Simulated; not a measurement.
# InOH2S2, PBE: a self-consistent calculation at fixed positions

Program: an electronic-structure code (development build), plane waves with its own PAW datasets. The system is an isolated atom, molecule or cluster in a periodic box.

## Input

Lengths are in Å, energies in eV and positions fractional. Keys for the starting density, mixing and convergence are left out.

```yaml
crystal:
  lattice:
    - [13.38492, 0.0, 0.0]
    - [0.0, 13.38492, 0.0]
    - [0.0, 0.0, 13.38492]
  atoms:
    - { symbol: In, position: [0.5, 0.5, 0.5] }
    - { symbol: O, position: [0.655561461, 0.5, 0.5] }
    - { symbol: H, position: [0.699043231, 0.5, 0.557975693] }
    - { symbol: H, position: [0.699043231, 0.5, 0.442024307] }
    - { symbol: S, position: [0.414540803, 0.648019671, 0.5] }
    - { symbol: S, position: [0.414540803, 0.351980329, 0.5] }
kpoints:
  mp_grid: { grid: [1, 1, 1], shift: [0.0, 0.0, 0.0] }
magnetization:
  spin_polarized: false
scf:
  occupations: { method: fermi_dirac }
  lower_state_search: "off"
hamiltonian:
  pseudopotentials: { kind: paw }
  xc: pbe
total_charge: -1
basis:
  ecutwfc: 420
```

## Result

- Free energy: -8002.2296 eV per cell, -1333.7049 eV per atom (its zero depends on the PAW datasets)
- Energy extrapolated to zero smearing: -8002.2102 eV per cell
- Valence electrons: 34
- k-points at the start of the run: 1
- Spin: not polarised

Electrons near each atom are the smooth valence density's integral over a sphere (radii in Å: In 1.40, O 0.95, H 0.66, S 1.32). The spheres may overlap, only waves up to 11 Å⁻¹ are summed, and the values aren't ionic charges.

| Atom | Electrons |
|---|---|
| In 1 | 11.72 |
| O 2 | 6.02 |
| H 3 | 1.03 |
| H 4 | 1.03 |
| S 5 | 5.22 |
| S 6 | 5.22 |

Long-wave Fourier components of the smooth valence density, as its integral over the cell times exp(-iG·r), in electrons:

| h k l | d, Å | Re | Im |
|---|---|---|---|
| 0 0 1 | 13.385 | -32.6 | 0.00 |
| 0 1 0 | 13.385 | -27.5 | 0.00 |
| 1 0 0 | 13.385 | -27.2 | 0.06 |
| 0 1 1 | 9.465 | 26.5 | 0.00 |
| 0 1 -1 | 9.465 | 26.5 | 0.00 |
| 1 0 1 | 9.465 | 26.2 | -0.20 |
| 1 0 -1 | 9.465 | 26.2 | -0.20 |
| 1 1 0 | 9.465 | 21.9 | -2.66 |
| 1 -1 0 | 9.465 | 21.9 | -2.66 |
| 1 1 1 | 7.728 | -21.1 | 2.66 |
| 1 1 -1 | 7.728 | -21.1 | 2.66 |
| 1 -1 1 | 7.728 | -21.1 | 2.66 |
| 1 -1 -1 | 7.728 | -21.1 | 2.66 |
| 0 0 2 | 6.692 | 29.0 | 0.00 |

This state isn't known to be the ground state.
